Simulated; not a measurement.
# Au2Ca2Ge2, PBE: a self-consistent calculation at fixed positions

Program: an electronic-structure code (development build), plane waves with its own PAW datasets. The cell is a known structure type with other elements put in, at an estimated volume. It was generated, and needn't be a real material.

## Input

Lengths are in Å, energies in eV and positions fractional. Keys for the starting density, mixing and convergence are left out.

```yaml
crystal:
  lattice:
    - [2.218017, 3.841715, 0.0]
    - [-2.218017, 3.841715, 0.0]
    - [0.0, 0.0, 7.501579]
  atoms:
    - { symbol: Au, position: [0.3333, 0.3334, 0.25] }
    - { symbol: Au, position: [0.6666, 0.6667, 0.75] }
    - { symbol: Ca, position: [0.0, 0.0, 0.0] }
    - { symbol: Ca, position: [0.0, 0.0, 0.5] }
    - { symbol: Ge, position: [0.3333, 0.3334, 0.75] }
    - { symbol: Ge, position: [0.6666, 0.6667, 0.25] }
kpoints:
  mp_grid: { grid: [5, 5, 3], shift: [0.0, 0.0, 0.0] }
magnetization:
  spin_polarized: false
scf:
  occupations: { method: fermi_dirac, width: 0.0343 }
  lower_state_search: "off"
hamiltonian:
  pseudopotentials: { kind: paw }
  xc: pbe
basis:
  ecutwfc: 420
```

## Result

- Free energy: -38526.2692 eV per cell, -6421.0449 eV per atom (its zero depends on the PAW datasets)
- Energy extrapolated to zero smearing: -38526.2626 eV per cell
- Valence electrons: 86
- k-points at the start of the run: 18
- Spin: not polarised

Electrons near each atom are the smooth valence density's integral over a sphere (radii in Å: Au 1.40, Ca 1.40, Ge 1.40). The spheres may overlap, only waves up to 11 Å⁻¹ are summed, and the values aren't ionic charges.

| Atom | Electrons |
|---|---|
| Au 1 | 17.99 |
| Au 2 | 17.99 |
| Ca 3 | 8.52 |
| Ca 4 | 8.52 |
| Ge 5 | 13.02 |
| Ge 6 | 13.02 |

Long-wave Fourier components of the smooth valence density, as the integral over the cell of the density times exp(-iG·r), in electrons:

| h k l | d, Å | Re | Im |
|---|---|---|---|
| 0 1 0 | 3.842 | -11.6 | 0.01 |
| 1 0 0 | 3.842 | -11.6 | -0.01 |
| 1 1 0 | 3.842 | -11.6 | 0.00 |
| 0 0 2 | 3.751 | -36.0 | 0.00 |
| 0 1 1 | 3.419 | -4.55 | 0.00 |
| 0 1 -1 | 3.419 | 4.55 | 0.00 |
| 1 0 1 | 3.419 | -4.55 | 0.00 |
| 1 0 -1 | 3.419 | 4.55 | 0.00 |
| 1 1 1 | 3.419 | 4.55 | 0.00 |
| 1 1 -1 | 3.419 | -4.55 | 0.00 |
| 0 1 2 | 2.684 | 29.6 | -0.01 |
| 0 1 -2 | 2.684 | 29.6 | -0.01 |
| 1 0 2 | 2.684 | 29.6 | 0.01 |
| 1 0 -2 | 2.684 | 29.6 | 0.01 |

This state isn't known to be the ground state.
